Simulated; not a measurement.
# CsO8S2Au, a composed functional: a self-consistent calculation at fixed positions

Program: an electronic-structure code (development build), plane waves with its own PAW datasets. The cell is a known structure type with other elements put in, at an estimated volume. It was generated, and needn't be a real material.

## Input

Lengths are in Å, energies in eV and positions fractional. Keys for the starting density, mixing and convergence are left out.

```yaml
crystal:
  lattice:
    - [4.247194, 0.0, 0.0]
    - [1.414234, 4.783555, 0.0]
    - [0.242654, 2.120128, 8.654055]
  atoms:
    - { symbol: Cs, position: [0.0, 0.5, 0.0] }
    - { symbol: O, position: [0.3162, 0.9632, 0.8587] }
    - { symbol: O, position: [0.6838, 0.0368, 0.1413] }
    - { symbol: O, position: [0.2174, 0.2384, 0.5861] }
    - { symbol: O, position: [0.7826, 0.7616, 0.4139] }
    - { symbol: O, position: [0.5269, 0.3747, 0.7554] }
    - { symbol: O, position: [0.4731, 0.6253, 0.2446] }
    - { symbol: S, position: [0.45, 0.1259, 0.7308] }
    - { symbol: S, position: [0.55, 0.8741, 0.2692] }
    - { symbol: O, position: [0.2464, 0.0916, 0.3104] }
    - { symbol: O, position: [0.7536, 0.9084, 0.6896] }
    - { symbol: Au, position: [0.0, 0.0, 0.5] }
kpoints:
  mp_grid: { grid: [5, 4, 2], shift: [0.5, 0.5, 0.5] }
magnetization:
  spin_polarized: false
scf:
  occupations: { method: fermi_dirac }
  lower_state_search: "off"
hamiltonian:
  pseudopotentials: { kind: paw }
  xc: { exchange: { pbe: 0.32, rpbe: 0.68 }, correlation: lda }
basis:
  ecutwfc: 420
```

## Result

- Free energy: -25439.8754 eV per cell, -2119.9896 eV per atom (its zero depends on the PAW datasets)
- Energy extrapolated to zero smearing: -25439.8753 eV per cell
- Valence electrons: 88
- k-points at the start of the run: 20
- Spin: not polarised

Electrons near each atom are the smooth valence density's integral over a sphere (radii in Å: Cs 1.40, O 0.95, S 1.32, Au 1.40). The spheres may overlap, only waves up to 11 Å⁻¹ are summed, and the values aren't ionic charges.

| Atom | Electrons |
|---|---|
| Cs 1 | 6.75 |
| O 2 | 5.99 |
| O 3 | 5.99 |
| O 4 | 5.92 |
| O 5 | 5.92 |
| O 6 | 5.98 |
| O 7 | 5.98 |
| S 8 | 10.08 |
| S 9 | 10.08 |
| O 10 | 5.94 |
| O 11 | 5.94 |
| Au 12 | 18.15 |

Long-wave Fourier components of the smooth valence density, as the integral over the cell of the density times exp(-iG·r), in electrons:

| h k l | d, Å | Re | Im |
|---|---|---|---|
| 0 0 1 | 8.654 | -17.7 | 0.00 |
| 0 1 0 | 4.646 | 27.4 | 0.00 |
| 0 1 1 | 4.572 | -7.48 | 0.00 |
| 0 0 2 | 4.327 | -2.62 | 0.00 |
| 1 0 0 | 4.069 | 0.43 | 0.00 |
| 1 0 -1 | 3.744 | -16.3 | 0.00 |
| 0 1 -1 | 3.739 | -25.7 | 0.00 |
| 0 1 2 | 3.626 | -3.25 | 0.00 |
| 1 0 1 | 3.624 | -10.1 | 0.00 |
| 1 1 0 | 3.615 | -4.46 | 0.00 |
| 1 1 1 | 3.525 | -14.5 | 0.00 |
| 1 1 -1 | 3.173 | 0.05 | 0.00 |
| 1 0 -2 | 3.029 | 23.1 | 0.00 |
| 1 1 2 | 3.000 | 16.5 | 0.00 |

This state isn't known to be the ground state.
